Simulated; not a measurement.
# PbAuDy, a composed functional: a self-consistent calculation at fixed positions

Program: an electronic-structure code (development build), plane waves with its own PAW datasets. The cell is a known structure type with other elements put in, at an estimated volume. It was generated, and needn't be a real material.

## Input

Lengths are in Å, energies in eV and positions fractional. Keys for the starting density, mixing and convergence are left out.

```yaml
crystal:
  lattice:
    - [0.0, 3.353461, 3.353461]
    - [3.353461, 0.0, 3.353461]
    - [3.353461, 3.353461, 0.0]
  atoms:
    - { symbol: Pb, position: [0.0, 0.0, 0.0] }
    - { symbol: Au, position: [0.25, 0.25, 0.25] }
    - { symbol: Dy, position: [0.5, 0.5, 0.5] }
kpoints:
  mp_grid: { grid: [3, 3, 3], shift: [0, 0, 0] }
magnetization:
  spin_polarized: false
scf:
  occupations: { method: fermi_dirac, width: 0.0102 }
hamiltonian:
  pseudopotentials: { kind: paw }
  xc:
    exchange: pbe
    correlation: pbe
    exx: [{ coeff: 0.314, omega: 0.76 }, { coeff: 0.113 }]
basis:
  ecutwfc: 420
```

## Result

The hybrid ran on the mesh above. Its free energy and density were then corrected to a 5×5×5 mesh, by adding the change that a PBE run showed between the two meshes.

- Free energy: -35662.0831 eV per cell, -11887.3610 eV per atom (its zero depends on the PAW datasets)
- Valence electrons: 53
- Spin: not polarised

Electrons near each atom are the smooth valence density's integral over a sphere (radii in Å: Pb 1.40, Au 1.40, Dy 1.40). The spheres may overlap, only waves up to 11 Å⁻¹ are summed, and the values aren't ionic charges.

| Atom | Electrons |
|---|---|
| Pb 1 | 12.18 |
| Au 2 | 18.06 |
| Dy 3 | 17.92 |

Long-wave Fourier components of the smooth valence density, as its integral over the cell times exp(-iG·r), in electrons:

| h k l | d, Å | Re | Im |
|---|---|---|---|
| 0 0 1 | 3.872 | -5.33 | -14.1 |
| 0 1 0 | 3.872 | -5.37 | -14.1 |
| 1 0 0 | 3.872 | -5.33 | -14.1 |
| 1 1 1 | 3.872 | -5.37 | 14.1 |
| 0 1 1 | 3.353 | 9.16 | 0.00 |
| 1 0 1 | 3.353 | 9.15 | 0.00 |
| 1 1 0 | 3.353 | 9.16 | 0.01 |
| 0 1 -1 | 2.371 | 25.1 | 0.01 |
| 1 0 -1 | 2.371 | 25.1 | 0.00 |
| 1 1 2 | 2.371 | 25.1 | -0.02 |
| 1 2 1 | 2.371 | 25.1 | 0.01 |
| 1 -1 0 | 2.371 | 25.1 | -0.01 |
| 2 1 1 | 2.371 | 25.1 | -0.02 |
| 0 1 2 | 2.022 | -4.50 | 7.08 |

A later search on this cell and these settings reached a lower state, so the state above isn't the ground state.
